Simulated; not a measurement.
# Mn6Ge6Zr, PBE: a self-consistent calculation at fixed positions

Program: an electronic-structure code (development build), plane waves with its own PAW datasets. The cell is strained, with displaced atoms. It was generated, and needn't be a real material.

## Input

Lengths are in Å, energies in eV and positions fractional. Keys for the starting density, mixing and convergence are left out.

```yaml
crystal:
  lattice:
    - [2.506501, 4.251172, -0.020867]
    - [-2.567138, 4.286181, -0.02067]
    - [-0.000311, -0.037796, 8.044574]
  atoms:
    - { symbol: Mn, position: [0.496882, 0.506545, 0.259205] }
    - { symbol: Mn, position: [0.518791, 0.995732, 0.260262] }
    - { symbol: Mn, position: [0.00689, 0.516798, 0.249767] }
    - { symbol: Mn, position: [0.002525, 0.502896, 0.744623] }
    - { symbol: Mn, position: [0.493008, 0.025614, 0.739613] }
    - { symbol: Mn, position: [0.476219, 0.518179, 0.740298] }
    - { symbol: Ge, position: [0.341463, 0.337984, 0.495996] }
    - { symbol: Ge, position: [0.66499, 0.663259, 0.494069] }
    - { symbol: Zr, position: [0.976797, 0.009576, 0.501448] }
    - { symbol: Ge, position: [0.987644, 0.013004, 0.170029] }
    - { symbol: Ge, position: [0.005932, 0.991696, 0.843844] }
    - { symbol: Ge, position: [0.341992, 0.326234, 0.994031] }
    - { symbol: Ge, position: [0.674995, 0.650523, 0.995541] }
kpoints:
  mp_grid: { grid: [4, 4, 3], shift: [0.0, 0.5, 0.5] }
magnetization:
  spin_polarized: false
scf:
  occupations: { method: fermi_dirac }
  lower_state_search: "off"
hamiltonian:
  pseudopotentials: { kind: paw }
  xc: pbe
basis:
  ecutwfc: 420
```

## Result

- Free energy: -53348.6390 eV per cell, -4103.7415 eV per atom (its zero depends on the PAW datasets)
- Energy extrapolated to zero smearing: -53348.3073 eV per cell
- Valence electrons: 186
- k-points at the start of the run: 24
- Spin: not polarised

Electrons near each atom are the smooth valence density's integral over a sphere (radii in Å: Mn 1.40, Ge 1.40, Zr 1.40). The spheres may overlap, only waves up to 11 Å⁻¹ are summed, and the values aren't ionic charges.

| Atom | Electrons |
|---|---|
| Mn 1 | 15.21 |
| Mn 2 | 15.14 |
| Mn 3 | 15.14 |
| Mn 4 | 15.13 |
| Mn 5 | 15.11 |
| Mn 6 | 15.19 |
| Ge 7 | 13.63 |
| Ge 8 | 13.58 |
| Zr 9 | 10.12 |
| Ge 10 | 13.25 |
| Ge 11 | 13.20 |
| Ge 12 | 13.26 |
| Ge 13 | 13.21 |

Long-wave Fourier components of the smooth valence density, as the integral over the cell of the density times exp(-iG·r), in electrons:

| h k l | d, Å | Re | Im |
|---|---|---|---|
| 0 0 1 | 8.044 | -1.07 | -0.47 |
| 0 1 0 | 4.388 | -17.7 | 0.14 |
| 1 0 0 | 4.335 | -17.1 | 0.62 |
| 1 1 0 | 4.268 | -14.6 | 5.91 |
| 0 0 2 | 4.022 | -30.2 | 2.66 |
| 0 1 -1 | 3.860 | 2.63 | 0.02 |
| 0 1 1 | 3.845 | 5.41 | -1.10 |
| 1 0 -1 | 3.824 | 2.62 | -0.17 |
| 1 0 1 | 3.808 | 11.4 | -0.86 |
| 1 1 -1 | 3.785 | 3.83 | -0.67 |
| 1 1 1 | 3.756 | 3.85 | -1.75 |
| 0 1 -2 | 2.972 | -0.96 | -2.51 |
| 0 1 2 | 2.958 | -3.52 | -2.13 |
| 1 0 -2 | 2.956 | -2.93 | 4.16 |

This state isn't known to be the ground state. Spin polarisation was switched off, and a magnetic state may lie much lower.
